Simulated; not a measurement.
# La, HSE06: a self-consistent calculation at fixed positions

Program: an electronic-structure code (development build), plane waves with its own PAW datasets. The cell is a known structure type with other elements put in, at an estimated volume. It was generated, and needn't be a real material.

## Input

Lengths are in Å, energies in eV and positions fractional. Keys for the starting density, mixing and convergence are left out.

```yaml
crystal:
  lattice:
    - [0.0, 2.676415, 2.676415]
    - [2.676415, 0.0, 2.676415]
    - [2.676415, 2.676415, 0.0]
  atoms:
    - { symbol: La, position: [0.0, 0.0, 0.0] }
kpoints:
  mp_grid: { grid: [4, 4, 4], shift: [0, 0, 0] }
magnetization:
  spin_polarized: false
scf:
  occupations: { method: fermi_dirac }
hamiltonian:
  pseudopotentials: { kind: paw }
  xc: hse06
basis:
  ecutwfc: 420
```

## Result

The hybrid ran on the mesh above. Its free energy and density were then corrected to a 6×6×6 mesh, by adding the change that a PBE run showed between the two meshes.

- Free energy: -6254.5179 eV per cell, -6254.5179 eV per atom (its zero depends on the PAW datasets)
- Valence electrons: 11
- k-points at the start of the run: 8
- Spin: not polarised

Electrons near each atom are the smooth valence density's integral over a sphere (radii in Å: La 1.40). The spheres may overlap, only waves up to 11 Å⁻¹ are summed, and the values aren't ionic charges.

| Atom | Electrons |
|---|---|
| La 1 | 8.19 |

Long-wave Fourier components of the smooth valence density, as its integral over the cell times exp(-iG·r), in electrons:

| h k l | d, Å | Re | Im |
|---|---|---|---|
| 0 0 1 | 3.091 | 4.09 | 0.00 |
| 0 1 0 | 3.091 | 4.09 | 0.00 |
| 1 0 0 | 3.091 | 4.09 | 0.00 |
| 1 1 1 | 3.091 | 4.09 | 0.00 |
| 0 1 1 | 2.676 | 3.18 | 0.00 |
| 1 0 1 | 2.676 | 3.18 | 0.00 |
| 1 1 0 | 2.676 | 3.18 | 0.00 |
| 0 1 -1 | 1.893 | 1.14 | 0.00 |
| 1 0 -1 | 1.893 | 1.14 | 0.00 |
| 1 1 2 | 1.893 | 1.14 | 0.00 |
| 1 2 1 | 1.893 | 1.14 | 0.00 |
| 1 -1 0 | 1.893 | 1.14 | 0.00 |
| 2 1 1 | 1.893 | 1.14 | 0.00 |
| 0 1 2 | 1.614 | 0.34 | 0.00 |

This state isn't known to be the ground state.
